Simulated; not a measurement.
# Cs2MoCl6, a composed functional: a self-consistent calculation at fixed positions

Program: an electronic-structure code (development build), plane waves with its own PAW datasets. The cell is a slab in vacuum. It was generated, and needn't be a real material.

## Input

Lengths are in Å, energies in eV and positions fractional. Keys for the starting density, mixing and convergence are left out.

```yaml
crystal:
  lattice:
    - [7.220088, 0.0, 0.0]
    - [3.589009, 6.260823, 0.0]
    - [0.0, 0.0, 21.4111423]
  atoms:
    - { symbol: Cs, position: [0.379521, 0.375583, 0.46299524] }
    - { symbol: Cs, position: [0.050285, 0.043316, 0.59907826] }
    - { symbol: Mo, position: [0.020252, 0.057179, 0.39698956] }
    - { symbol: Cl, position: [0.342212, 0.88518, 0.45473608] }
    - { symbol: Cl, position: [0.500104, 0.102513, 0.60273759] }
    - { symbol: Cl, position: [0.081255, 0.52913, 0.60301044] }
    - { symbol: Cl, position: [0.875607, 0.375476, 0.45726191] }
    - { symbol: Cl, position: [0.523295, 0.547733, 0.60112243] }
    - { symbol: Cl, position: [0.888999, 0.892224, 0.45722331] }
kpoints:
  mp_grid: { grid: [3, 3, 1], shift: [0.0, 0.0, 0.0] }
magnetization:
  spin_polarized: false
scf:
  occupations: { method: fermi_dirac, width: 0.0156 }
  lower_state_search: "off"
hamiltonian:
  pseudopotentials: { kind: paw }
  xc:
    exchange: { pbe: { weight: 1.0, kappa: 0.607, mu: 0.2223 } }
    correlation: pbe
efield:
  axis: 3
  dipole_correction: true
  amplitude: 0.149
basis:
  ecutwfc: 420
```

## Result

- Free energy: -22759.7206 eV per cell, -2528.8578 eV per atom (its zero depends on the PAW datasets)
- Energy extrapolated to zero smearing: -22759.6981 eV per cell
- Valence electrons: 74
- k-points at the start of the run: 5
- Spin: not polarised

Electrons near each atom are the smooth valence density's integral over a sphere (radii in Å: Cs 1.40, Mo 1.40, Cl 1.28). The spheres may overlap, only waves up to 11 Å⁻¹ are summed, and the values aren't ionic charges.

| Atom | Electrons |
|---|---|
| Cs 1 | 6.67 |
| Cs 2 | 6.67 |
| Mo 3 | 12.53 |
| Cl 4 | 6.17 |
| Cl 5 | 6.00 |
| Cl 6 | 5.99 |
| Cl 7 | 6.16 |
| Cl 8 | 6.00 |
| Cl 9 | 6.23 |

Long-wave Fourier components of the smooth valence density, as the integral over the cell of the density times exp(-iG·r), in electrons:

| h k l | d, Å | Re | Im |
|---|---|---|---|
| 0 0 1 | 21.411 | -63.2 | 1.76 |
| 0 0 2 | 10.706 | 36.1 | -0.38 |
| 0 0 3 | 7.137 | -5.19 | -5.17 |
| 1 0 0 | 6.264 | 11.9 | -7.09 |
| 0 1 0 | 6.261 | 10.7 | -7.80 |
| 1 1 0 | 6.246 | 14.1 | -3.79 |
| 1 0 1 | 6.012 | -8.31 | -1.89 |
| 1 0 -1 | 6.012 | -10.8 | 13.6 |
| 0 1 1 | 6.009 | -9.55 | -0.99 |
| 0 1 -1 | 6.009 | -7.45 | 13.8 |
| 1 1 1 | 5.996 | -15.9 | -3.21 |
| 1 1 -1 | 5.996 | -7.20 | 9.05 |
| 1 0 2 | 5.406 | 1.85 | 9.25 |
| 1 0 -2 | 5.406 | 5.47 | -14.8 |

This state isn't known to be the ground state.
